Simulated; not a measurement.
# Na4Mg2Pb2, r2SCAN0: a self-consistent calculation at fixed positions

Program: an electronic-structure code (development build), plane waves with its own PAW datasets. The cell is strained, with displaced atoms. It was generated, and needn't be a real material.

## Input

Lengths are in Å, energies in eV and positions fractional. Keys for the starting density, mixing and convergence are left out.

```yaml
crystal:
  lattice:
    - [5.129385, 0.140615, -0.05962]
    - [-2.442916, 4.500169, -0.009841]
    - [-0.118668, -0.091131, 9.732649]
  atoms:
    - { symbol: Na, position: [0.31425, 0.624424, 0.603815] }
    - { symbol: Na, position: [0.631563, 0.334134, 0.063799] }
    - { symbol: Na, position: [0.336119, 0.649661, 0.907975] }
    - { symbol: Na, position: [0.705699, 0.408584, 0.402609] }
    - { symbol: Mg, position: [0.987591, 0.039452, 0.264794] }
    - { symbol: Mg, position: [0.975319, 0.983539, 0.746932] }
    - { symbol: Pb, position: [0.376361, 0.677815, 0.231785] }
    - { symbol: Pb, position: [0.653043, 0.270825, 0.754304] }
kpoints:
  mp_grid: { grid: [2, 2, 1], shift: [0, 0, 0] }
magnetization:
  spin_polarized: false
scf:
  occupations: { method: fermi_dirac, width: 0.0928 }
hamiltonian:
  pseudopotentials: { kind: paw }
  xc: r2scan0
basis:
  ecutwfc: 500
```

## Result

The hybrid ran on the mesh above. Its free energy and density were then corrected to a 4×4×2 mesh, by adding the change that an r2SCAN run showed between the two meshes.

- Free energy: -33643.6520 eV per cell, -4205.4565 eV per atom (its zero depends on the PAW datasets)
- Valence electrons: 84
- k-points at the start of the run: 4
- Spin: not polarised

Electrons near each atom are the smooth valence density's integral over a sphere (radii in Å: Na 1.40, Mg 1.40, Pb 1.40). The spheres may overlap, only waves up to 11 Å⁻¹ are summed, and the values aren't ionic charges.

| Atom | Electrons |
|---|---|
| Na 1 | 8.25 |
| Na 2 | 8.28 |
| Na 3 | 8.28 |
| Na 4 | 8.26 |
| Mg 5 | 8.77 |
| Mg 6 | 8.81 |
| Pb 7 | 12.15 |
| Pb 8 | 12.21 |

Long-wave Fourier components of the smooth valence density, as the integral over the cell of the density times exp(-iG·r), in electrons:

| h k l | d, Å | Re | Im |
|---|---|---|---|
| 0 0 1 | 9.730 | 2.04 | 1.76 |
| 0 0 2 | 4.865 | -25.1 | 0.69 |
| 1 0 0 | 4.574 | -11.5 | 2.61 |
| 0 1 0 | 4.565 | -9.98 | -1.36 |
| 1 -1 0 | 4.369 | -5.28 | 5.36 |
| 1 0 -1 | 4.186 | -3.67 | -1.97 |
| 0 1 -1 | 4.160 | -4.07 | -3.54 |
| 0 1 1 | 4.106 | 5.46 | 1.90 |
| 1 0 1 | 4.093 | -7.50 | -0.79 |
| 1 -1 -1 | 4.003 | -5.08 | 5.01 |
| 1 -1 1 | 3.968 | 1.31 | -4.68 |
| 1 0 -2 | 3.382 | -4.87 | -4.26 |
| 0 1 -2 | 3.358 | -18.4 | 0.24 |
| 0 1 2 | 3.301 | -15.7 | -0.10 |

This state isn't known to be the ground state.
